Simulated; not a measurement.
# Ge2Nb6, r2SCAN: a self-consistent calculation at fixed positions

Program: an electronic-structure code (development build), plane waves with its own PAW datasets. The cell matches entry 4124630 of the Crystallography Open Database, at 0.982 times its volume per atom.

## Input

Lengths are in Å, energies in eV and positions fractional. Keys for the starting density, mixing and convergence are left out.

```yaml
crystal:
  lattice:
    - [5.13734772, 0.0, 0.0]
    - [0.0, 5.13734772, 0.0]
    - [0.0, 0.0, 5.13734772]
  atoms:
    - { symbol: Ge, position: [0.0, 0.0, 0.0] }
    - { symbol: Ge, position: [0.5, 0.5, 0.5] }
    - { symbol: Nb, position: [0.25, 0.0, 0.5] }
    - { symbol: Nb, position: [0.5, 0.75, 0.0] }
    - { symbol: Nb, position: [0.75, 0.0, 0.5] }
    - { symbol: Nb, position: [0.5, 0.25, 0.0] }
    - { symbol: Nb, position: [0.0, 0.5, 0.75] }
    - { symbol: Nb, position: [0.0, 0.5, 0.25] }
kpoints:
  mp_grid: { grid: [4, 4, 4], shift: [0.5, 0.5, 0.5] }
magnetization:
  spin_polarized: false
scf:
  occupations: { method: fermi_dirac }
  lower_state_search: "off"
hamiltonian:
  pseudopotentials: { kind: paw }
  xc: r2scan
basis:
  ecutwfc: 500
```

## Result

- Free energy: -35990.4320 eV per cell, -4498.8040 eV per atom (its zero depends on the PAW datasets)
- Energy extrapolated to zero smearing: -35990.2925 eV per cell
- Valence electrons: 106
- k-points at the start of the run: 4
- Spin: not polarised

Electrons near each atom are the smooth valence density's integral over a sphere (radii in Å: Ge 1.40, Nb 1.40). The spheres may overlap, only waves up to 11 Å⁻¹ are summed, and the values aren't ionic charges.

| Atom | Electrons |
|---|---|
| Ge 1 | 13.24 |
| Ge 2 | 13.24 |
| Nb 3 | 11.52 |
| Nb 4 | 11.52 |
| Nb 5 | 11.52 |
| Nb 6 | 11.52 |
| Nb 7 | 11.52 |
| Nb 8 | 11.52 |

Long-wave Fourier components of the smooth valence density, as its integral over the cell times exp(-iG·r), in electrons:

| h k l | d, Å | Re | Im |
|---|---|---|---|
| 0 1 1 | 3.633 | 4.94 | 0.00 |
| 0 1 -1 | 3.633 | 4.94 | 0.00 |
| 1 0 1 | 3.633 | 4.94 | 0.00 |
| 1 0 -1 | 3.633 | 4.94 | 0.00 |
| 1 1 0 | 3.633 | 4.94 | 0.00 |
| 1 -1 0 | 3.633 | 4.94 | 0.00 |
| 0 0 2 | 2.569 | 28.9 | 0.00 |
| 0 2 0 | 2.569 | 28.9 | 0.00 |
| 2 0 0 | 2.569 | 28.9 | 0.00 |
| 0 1 2 | 2.297 | 18.7 | 0.00 |
| 0 1 -2 | 2.297 | 18.7 | 0.00 |
| 0 2 1 | 2.297 | -18.7 | 0.00 |
| 0 2 -1 | 2.297 | -18.7 | 0.00 |
| 1 0 2 | 2.297 | -18.7 | 0.00 |

This state isn't known to be the ground state.
